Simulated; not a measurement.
# Rh2As2S2, r2SCANh: a self-consistent calculation at fixed positions

Program: an electronic-structure code (development build), plane waves with its own PAW datasets. The cell is a known structure type with other elements put in, then strained and with its atoms displaced. It was generated, and needn't be a real material.

## Input

Lengths are in Å, energies in eV and positions fractional. Keys for the starting density, mixing and convergence are left out.

```yaml
crystal:
  lattice:
    - [4.886114, -0.055303, -0.02121]
    - [-0.066468, 5.75162, 0.049713]
    - [-0.028007, 0.030411, 3.51808]
  atoms:
    - { symbol: Rh, position: [0.30452, 0.949626, 0.203895] }
    - { symbol: Rh, position: [0.732742, 0.499218, 0.673605] }
    - { symbol: As, position: [0.025408, 0.366427, 0.289303] }
    - { symbol: As, position: [0.94817, 0.968862, 0.742908] }
    - { symbol: S, position: [0.53153, 0.646957, 0.241189] }
    - { symbol: S, position: [0.587359, 0.126023, 0.76766] }
kpoints:
  mp_grid: { grid: [3, 2, 4], shift: [0, 0, 0] }
magnetization:
  spin_polarized: false
scf:
  occupations: { method: fermi_dirac }
hamiltonian:
  pseudopotentials: { kind: paw }
  xc: r2scanh
basis:
  ecutwfc: 500
```

## Result

The hybrid ran on the mesh above. Its free energy and density were then corrected to a 4×3×5 mesh, by adding the change that an r2SCAN run showed between the two meshes.

- Free energy: -24367.7455 eV per cell, -4061.2909 eV per atom (its zero depends on the PAW datasets)
- Valence electrons: 76
- k-points at the start of the run: 14
- Spin: not polarised

Electrons near each atom are the smooth valence density's integral over a sphere (radii in Å: Rh 1.40, As 1.40, S 1.32). The spheres may overlap, only waves up to 11 Å⁻¹ are summed, and the values aren't ionic charges.

| Atom | Electrons |
|---|---|
| Rh 1 | 16.75 |
| Rh 2 | 17.15 |
| As 3 | 14.31 |
| As 4 | 14.54 |
| S 5 | 6.13 |
| S 6 | 5.89 |

Long-wave Fourier components of the smooth valence density, as the integral over the cell of the density times exp(-iG·r), in electrons:

| h k l | d, Å | Re | Im |
|---|---|---|---|
| 0 1 0 | 5.750 | 3.80 | -2.24 |
| 1 0 0 | 4.885 | 10.2 | 5.77 |
| 1 -1 0 | 3.765 | -2.08 | -9.89 |
| 1 1 0 | 3.682 | 2.78 | -25.9 |
| 0 0 1 | 3.518 | -4.77 | -0.60 |
| 0 1 1 | 3.024 | 7.21 | 3.05 |
| 0 1 -1 | 2.978 | 11.3 | 2.25 |
| 0 2 0 | 2.875 | 25.9 | 15.0 |
| 1 0 -1 | 2.871 | 20.2 | -9.82 |
| 1 0 1 | 2.838 | -27.1 | -4.59 |
| 1 -1 -1 | 2.597 | -10.5 | -16.3 |
| 1 1 1 | 2.546 | -13.2 | 17.2 |
| 1 -1 1 | 2.545 | 7.44 | 16.8 |
| 1 1 -1 | 2.541 | 14.8 | -11.5 |

This state isn't known to be the ground state.
